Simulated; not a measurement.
# S6PdTa2, a composed functional: a self-consistent calculation at fixed positions

Program: an electronic-structure code (development build), plane waves with its own PAW datasets. The cell is strained, with displaced atoms. It was generated, and needn't be a real material.

## Input

Lengths are in Å, energies in eV and positions fractional. Keys for the starting density, mixing and convergence are left out.

```yaml
crystal:
  lattice:
    - [-0.007618, 3.303207, -0.006687]
    - [5.917556, -1.665325, 0.021753]
    - [-1.609902, 1.67363, -9.03219]
  atoms:
    - { symbol: S, position: [0.013428, 0.777077, 0.740517] }
    - { symbol: S, position: [0.005734, 0.217282, 0.248033] }
    - { symbol: Pd, position: [0.977844, 0.988455, 0.973672] }
    - { symbol: S, position: [0.725232, 0.678743, 0.132937] }
    - { symbol: S, position: [0.230647, 0.303723, 0.861813] }
    - { symbol: Ta, position: [0.305974, 0.915186, 0.292635] }
    - { symbol: Ta, position: [0.675095, 0.091775, 0.711501] }
    - { symbol: S, position: [0.343338, 0.239945, 0.53829] }
    - { symbol: S, position: [0.657169, 0.770009, 0.461123] }
kpoints:
  mp_grid: { grid: [6, 3, 2], shift: [0.0, 0.5, 0.5] }
magnetization:
  spin_polarized: false
scf:
  occupations: { method: gaussian, width: 0.0127 }
  lower_state_search: "off"
hamiltonian:
  pseudopotentials: { kind: paw }
  xc: { exchange: b88, correlation: pbe }
total_charge: -1
basis:
  ecutwfc: 420
```

## Result

- Free energy: -32357.4308 eV per cell, -3595.2701 eV per atom (its zero depends on the PAW datasets)
- Energy extrapolated to zero smearing: -32357.4304 eV per cell
- Valence electrons: 81
- k-points at the start of the run: 18
- Spin: not polarised

Electrons near each atom are the smooth valence density's integral over a sphere (radii in Å: S 1.32, Pd 1.40, Ta 1.40). The spheres may overlap, only waves up to 11 Å⁻¹ are summed, and the values aren't ionic charges.

| Atom | Electrons |
|---|---|
| S 1 | 5.50 |
| S 2 | 5.38 |
| Pd 3 | 17.47 |
| S 4 | 5.45 |
| S 5 | 5.68 |
| Ta 6 | 11.31 |
| Ta 7 | 11.42 |
| S 8 | 5.42 |
| S 9 | 5.44 |

Long-wave Fourier components of the smooth valence density, as its integral over the cell times exp(-iG·r), in electrons:

| h k l | d, Å | Re | Im |
|---|---|---|---|
| 0 0 1 | 9.024 | 7.12 | 2.97 |
| 0 1 0 | 5.819 | 32.7 | 0.54 |
| 0 1 -1 | 5.343 | -2.00 | -1.72 |
| 0 1 1 | 4.536 | 16.4 | 3.11 |
| 0 0 2 | 4.512 | -4.32 | 4.56 |
| 0 1 -2 | 3.920 | 1.09 | -3.76 |
| 0 1 2 | 3.293 | -0.38 | 6.11 |
| 1 -1 1 | 3.161 | 11.0 | 2.26 |
| 1 0 0 | 3.151 | 8.80 | 1.01 |
| 1 -1 0 | 3.105 | 11.2 | 0.39 |
| 1 0 1 | 3.103 | 8.92 | 3.68 |
| 0 0 3 | 3.008 | 11.3 | 5.02 |
| 0 2 -1 | 2.926 | 5.76 | -0.14 |
| 0 2 0 | 2.909 | 3.85 | 1.13 |

This state isn't known to be the ground state.
